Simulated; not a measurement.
# HgAs2Pd6, PBE0: a self-consistent calculation at fixed positions

Program: an electronic-structure code (development build), plane waves with its own PAW datasets. The cell is a known structure type with other elements put in, at an estimated volume. It was generated, and needn't be a real material.

## Input

Lengths are in Å, energies in eV and positions fractional. Keys for the starting density, mixing and convergence are left out.

```yaml
crystal:
  lattice:
    - [5.514748, 0.0, 0.0]
    - [-2.757374, 4.775916, 0.0]
    - [0.0, 0.0, 5.668359]
  atoms:
    - { symbol: Hg, position: [0.0, 0.0, 0.0] }
    - { symbol: As, position: [0.3333, 0.6667, 0.5] }
    - { symbol: As, position: [0.6667, 0.3333, 0.5] }
    - { symbol: Pd, position: [0.38, 0.0, 0.2955] }
    - { symbol: Pd, position: [0.0, 0.38, 0.2955] }
    - { symbol: Pd, position: [0.62, 0.62, 0.2955] }
    - { symbol: Pd, position: [0.0, 0.62, 0.7045] }
    - { symbol: Pd, position: [0.62, 0.0, 0.7045] }
    - { symbol: Pd, position: [0.38, 0.38, 0.7045] }
kpoints:
  mp_grid: { grid: [2, 2, 2], shift: [0, 0, 0] }
magnetization:
  spin_polarized: false
scf:
  occupations: { method: gaussian, width: 0.2461 }
hamiltonian:
  pseudopotentials: { kind: paw }
  xc: pbe0
basis:
  ecutwfc: 420
```

## Result

The hybrid ran on the mesh above. Its free energy and density were then corrected to a 4×4×3 mesh, by adding the change that a PBE run showed between the two meshes.

- Free energy: -65368.2563 eV per cell, -7263.1396 eV per atom (its zero depends on the PAW datasets)
- Valence electrons: 158
- k-points at the start of the run: 6
- Spin: not polarised

Electrons near each atom are the smooth valence density's integral over a sphere (radii in Å: Hg 1.40, As 1.40, Pd 1.40). The spheres may overlap, only waves up to 11 Å⁻¹ are summed, and the values aren't ionic charges.

| Atom | Electrons |
|---|---|
| Hg 1 | 18.77 |
| As 2 | 17.22 |
| As 3 | 17.22 |
| Pd 4 | 18.02 |
| Pd 5 | 18.02 |
| Pd 6 | 18.01 |
| Pd 7 | 18.02 |
| Pd 8 | 18.02 |
| Pd 9 | 18.01 |

Long-wave Fourier components of the smooth valence density, as its integral over the cell times exp(-iG·r), in electrons:

| h k l | d, Å | Re | Im |
|---|---|---|---|
| 0 0 1 | 5.668 | -35.7 | 0.00 |
| 0 1 0 | 4.776 | -9.87 | 0.00 |
| 1 0 0 | 4.776 | -9.87 | 0.00 |
| 1 -1 0 | 4.776 | -9.93 | 0.00 |
| 0 1 1 | 3.652 | 28.9 | 0.00 |
| 0 1 -1 | 3.652 | 28.9 | 0.00 |
| 1 0 1 | 3.652 | 28.9 | 0.00 |
| 1 0 -1 | 3.652 | 28.9 | 0.00 |
| 1 -1 1 | 3.652 | 29.0 | 0.00 |
| 1 -1 -1 | 3.652 | 29.0 | 0.00 |
| 0 0 2 | 2.834 | -24.6 | 0.00 |
| 1 1 0 | 2.757 | 0.32 | 0.00 |
| 1 -2 0 | 2.757 | 0.24 | 0.00 |
| 2 -1 0 | 2.757 | 0.24 | 0.00 |

This state isn't known to be the ground state.
